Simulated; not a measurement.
# Ba7F16, PBE: a self-consistent calculation at fixed positions

Program: an electronic-structure code (development build), plane waves with its own PAW datasets. The cell is a crystal's, with a point defect. It was generated, and needn't be a real material.

## Input

Lengths are in Å, energies in eV and positions fractional. Keys for the starting density, mixing and convergence are left out.

```yaml
crystal:
  lattice:
    - [0.0, 6.21012959, 6.21012959]
    - [6.21012959, 0.0, 6.21012959]
    - [6.21012959, 6.21012959, 0.0]
  atoms:
    - { symbol: Ba, position: [0.0, 0.0, 0.5] }
    - { symbol: Ba, position: [0.0, 0.5, 0.0] }
    - { symbol: Ba, position: [0.0, 0.5, 0.5] }
    - { symbol: Ba, position: [0.5, 0.0, 0.0] }
    - { symbol: Ba, position: [0.5, 0.0, 0.5] }
    - { symbol: Ba, position: [0.5, 0.5, 0.0] }
    - { symbol: Ba, position: [0.5, 0.5, 0.5] }
    - { symbol: F, position: [0.130494039, 0.130494039, 0.130494039], spin: 0.125 }
    - { symbol: F, position: [0.130494039, 0.130494039, 0.608517884], spin: 0.125 }
    - { symbol: F, position: [0.130494039, 0.608517884, 0.130494039], spin: 0.125 }
    - { symbol: F, position: [0.125, 0.625, 0.625] }
    - { symbol: F, position: [0.608517884, 0.130494039, 0.130494039], spin: 0.125 }
    - { symbol: F, position: [0.625, 0.125, 0.625] }
    - { symbol: F, position: [0.625, 0.625, 0.125] }
    - { symbol: F, position: [0.625, 0.625, 0.625] }
    - { symbol: F, position: [0.375, 0.375, 0.375] }
    - { symbol: F, position: [0.375, 0.375, 0.875] }
    - { symbol: F, position: [0.375, 0.875, 0.375] }
    - { symbol: F, position: [0.391482116, 0.869505961, 0.869505961], spin: 0.125 }
    - { symbol: F, position: [0.875, 0.375, 0.375] }
    - { symbol: F, position: [0.869505961, 0.391482116, 0.869505961], spin: 0.125 }
    - { symbol: F, position: [0.869505961, 0.869505961, 0.391482116], spin: 0.125 }
    - { symbol: F, position: [0.869505961, 0.869505961, 0.869505961], spin: 0.125 }
kpoints:
  mp_grid: { grid: [3, 3, 3], shift: [0.0, 0.0, 0.0] }
magnetization:
  spin_polarized: true
scf:
  occupations: { method: fermi_dirac }
hamiltonian:
  pseudopotentials: { kind: paw }
  xc: pbe
basis:
  ecutwfc: 420
total_charge: -1
```

## Result

- Free energy: -54614.5336 eV per cell, -2374.5449 eV per atom (its zero depends on the PAW datasets)
- Energy extrapolated to zero smearing: -54614.3355 eV per cell
- Valence electrons: 183
- k-points at the start of the run: 4
- Spin: collinear, with every site's spin moment under 0.01 μB

Electrons near each atom are the smooth valence density's integral over a sphere (radii in Å: Ba 1.40, F 0.96). The spheres may overlap, only waves up to 11 Å⁻¹ are summed, and the values aren't ionic charges.

| Atom | Electrons |
|---|---|
| Ba 1 | 7.38 |
| Ba 2 | 7.38 |
| Ba 3 | 7.38 |
| Ba 4 | 7.38 |
| Ba 5 | 7.38 |
| Ba 6 | 7.38 |
| Ba 7 | 7.38 |
| F 8 | 6.65 |
| F 9 | 6.65 |
| F 10 | 6.65 |
| F 11 | 6.70 |
| F 12 | 6.65 |
| F 13 | 6.70 |
| F 14 | 6.70 |
| F 15 | 6.70 |
| F 16 | 6.70 |
| F 17 | 6.70 |
| F 18 | 6.70 |
| F 19 | 6.65 |
| F 20 | 6.70 |
| F 21 | 6.65 |
| F 22 | 6.65 |
| F 23 | 6.65 |

Long-wave Fourier components of the smooth valence density, as its integral over the cell times exp(-iG·r), in electrons:

| h k l | d, Å | Re | Im |
|---|---|---|---|
| 0 0 1 | 7.171 | -9.70 | 0.00 |
| 0 1 0 | 7.171 | -9.70 | 0.00 |
| 1 0 0 | 7.171 | -9.70 | 0.00 |
| 1 1 1 | 7.171 | -9.70 | 0.00 |
| 0 1 1 | 6.210 | -11.0 | 0.00 |
| 1 0 1 | 6.210 | -11.0 | 0.00 |
| 1 1 0 | 6.210 | -11.0 | 0.00 |
| 0 1 -1 | 4.391 | -5.40 | 0.00 |
| 1 0 -1 | 4.391 | -5.40 | 0.00 |
| 1 1 2 | 4.391 | -5.40 | 0.00 |
| 1 2 1 | 4.391 | -5.40 | 0.00 |
| 1 -1 0 | 4.391 | -5.40 | 0.00 |
| 2 1 1 | 4.391 | -5.40 | 0.00 |
| 0 1 2 | 3.745 | -5.14 | 0.00 |

This state isn't known to be the ground state.
